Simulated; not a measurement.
# WSr2O6Co, PBE: a self-consistent calculation at fixed positions

Program: an electronic-structure code (development build), plane waves with its own PAW datasets. The cell is strained, with displaced atoms. It was generated, and needn't be a real material.

## Input

Lengths are in Å, energies in eV and positions fractional. Keys for the starting density, mixing and convergence are left out.

```yaml
crystal:
  lattice:
    - [0.006096, 3.951262, 3.9516]
    - [3.969634, -0.008016, 3.965712]
    - [3.977804, 3.973543, -0.016186]
  atoms:
    - { symbol: W, position: [0.034915, 0.975665, 0.977328] }
    - { symbol: Sr, position: [0.243357, 0.222526, 0.282133] }
    - { symbol: Sr, position: [0.752383, 0.762444, 0.755454] }
    - { symbol: O, position: [0.751831, 0.222291, 0.267389] }
    - { symbol: O, position: [0.26683, 0.760861, 0.258193] }
    - { symbol: O, position: [0.268419, 0.720089, 0.761913] }
    - { symbol: O, position: [0.752849, 0.247786, 0.717905] }
    - { symbol: O, position: [0.244214, 0.24352, 0.758494] }
    - { symbol: O, position: [0.787554, 0.748335, 0.237198] }
    - { symbol: Co, position: [0.501942, 0.487875, 0.523202] }
kpoints:
  mp_grid: { grid: [4, 4, 4], shift: [0.5, 0.5, 0.5] }
magnetization:
  spin_polarized: false
scf:
  occupations: { method: fermi_dirac }
  lower_state_search: "off"
hamiltonian:
  pseudopotentials: { kind: paw }
  xc: pbe
basis:
  ecutwfc: 420
```

## Result

- Free energy: -26010.5009 eV per cell, -2601.0501 eV per atom (its zero depends on the PAW datasets)
- Energy extrapolated to zero smearing: -26010.4363 eV per cell
- Valence electrons: 87
- k-points at the start of the run: 32
- Spin: not polarised

Electrons near each atom are the smooth valence density's integral over a sphere (radii in Å: W 1.40, Sr 1.40, O 0.95, Co 1.39). The spheres may overlap, only waves up to 11 Å⁻¹ are summed, and the values aren't ionic charges.

| Atom | Electrons |
|---|---|
| W 1 | 13.16 |
| Sr 2 | 8.04 |
| Sr 3 | 8.03 |
| O 4 | 5.64 |
| O 5 | 5.68 |
| O 6 | 5.78 |
| O 7 | 5.72 |
| O 8 | 5.74 |
| O 9 | 5.73 |
| Co 10 | 17.51 |

Long-wave Fourier components of the smooth valence density, as its integral over the cell times exp(-iG·r), in electrons:

| h k l | d, Å | Re | Im |
|---|---|---|---|
| 0 0 1 | 4.600 | -6.44 | 3.47 |
| 0 1 0 | 4.587 | -2.34 | 0.40 |
| 1 1 1 | 4.575 | -6.53 | 1.90 |
| 1 0 0 | 4.565 | -3.97 | -1.96 |
| 0 1 1 | 3.971 | 20.7 | 2.57 |
| 1 1 0 | 3.967 | 21.4 | 0.60 |
| 1 0 1 | 3.966 | 21.0 | -4.23 |
| 0 1 -1 | 2.816 | 17.8 | 7.24 |
| 1 1 2 | 2.811 | 18.5 | -3.11 |
| 1 0 -1 | 2.807 | 18.1 | -0.08 |
| 1 2 1 | 2.806 | 18.2 | -0.47 |
| 1 -1 0 | 2.801 | 18.1 | -2.46 |
| 2 1 1 | 2.794 | 18.9 | -0.79 |
| 1 0 2 | 2.400 | -1.90 | 3.64 |

This state isn't known to be the ground state.
